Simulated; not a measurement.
# Dy2B4C4, PBE: a self-consistent calculation at fixed positions

Program: an electronic-structure code (development build), plane waves with its own PAW datasets. The cell is strained, with displaced atoms. It was generated, and needn't be a real material.

## Input

Lengths are in Å, energies in eV and positions fractional. Keys for the starting density, mixing and convergence are left out.

```yaml
crystal:
  lattice:
    - [5.169369, 0.020151, -0.057752]
    - [0.020151, 5.335593, 0.01258]
    - [-0.038444, 0.008374, 3.489141]
  atoms:
    - { symbol: Dy, position: [0.999996, 0.98913, 0.018669] }
    - { symbol: Dy, position: [0.46353, 0.497055, 0.021371] }
    - { symbol: B, position: [0.384378, 0.883115, 0.506707] }
    - { symbol: B, position: [0.13903, 0.34209, 0.476908] }
    - { symbol: B, position: [0.644228, 0.149801, 0.514698] }
    - { symbol: B, position: [0.86063, 0.611882, 0.504455] }
    - { symbol: C, position: [0.178583, 0.64482, 0.499886] }
    - { symbol: C, position: [0.372864, 0.187419, 0.51948] }
    - { symbol: C, position: [0.892433, 0.332208, 0.522522] }
    - { symbol: C, position: [0.673082, 0.808119, 0.491911] }
kpoints:
  mp_grid: { grid: [4, 4, 5], shift: [0.0, 0.0, 0.0] }
magnetization:
  spin_polarized: false
scf:
  occupations: { method: fermi_dirac }
  lower_state_search: "off"
hamiltonian:
  pseudopotentials: { kind: paw }
  xc: pbe
basis:
  ecutwfc: 420
```

## Result

- Free energy: -22831.7992 eV per cell, -2283.1799 eV per atom (its zero depends on the PAW datasets)
- Energy extrapolated to zero smearing: -22831.1246 eV per cell
- Valence electrons: 68
- k-points at the start of the run: 42
- Spin: not polarised

Electrons near each atom are the smooth valence density's integral over a sphere (radii in Å: Dy 1.40, B 1.15, C 1.06). The spheres may overlap, only waves up to 11 Å⁻¹ are summed, and the values aren't ionic charges.

| Atom | Electrons |
|---|---|
| Dy 1 | 18.09 |
| Dy 2 | 18.22 |
| B 3 | 3.69 |
| B 4 | 4.64 |
| B 5 | 3.80 |
| B 6 | 4.11 |
| C 7 | 4.21 |
| C 8 | 4.60 |
| C 9 | 4.68 |
| C 10 | 4.36 |

Long-wave Fourier components of the smooth valence density, as its integral over the cell times exp(-iG·r), in electrons:

| h k l | d, Å | Re | Im |
|---|---|---|---|
| 0 1 0 | 5.335 | -1.30 | -0.16 |
| 1 0 0 | 5.168 | 0.44 | -3.89 |
| 1 1 0 | 3.727 | 21.5 | 4.45 |
| 1 -1 0 | 3.698 | 23.1 | 3.17 |
| 0 0 1 | 3.489 | 9.98 | -2.94 |
| 0 1 1 | 2.926 | 1.54 | 1.55 |
| 1 0 -1 | 2.922 | 0.80 | -2.79 |
| 0 1 -1 | 2.913 | 0.29 | 0.94 |
| 1 0 1 | 2.862 | -0.24 | -2.61 |
| 0 2 0 | 2.668 | 17.5 | 1.69 |
| 2 0 0 | 2.584 | 18.8 | 5.85 |
| 1 1 -1 | 2.563 | 25.9 | 6.24 |
| 1 -1 -1 | 2.562 | 24.8 | 3.98 |
| 1 1 1 | 2.531 | 26.8 | 0.82 |

This state isn't known to be the ground state.
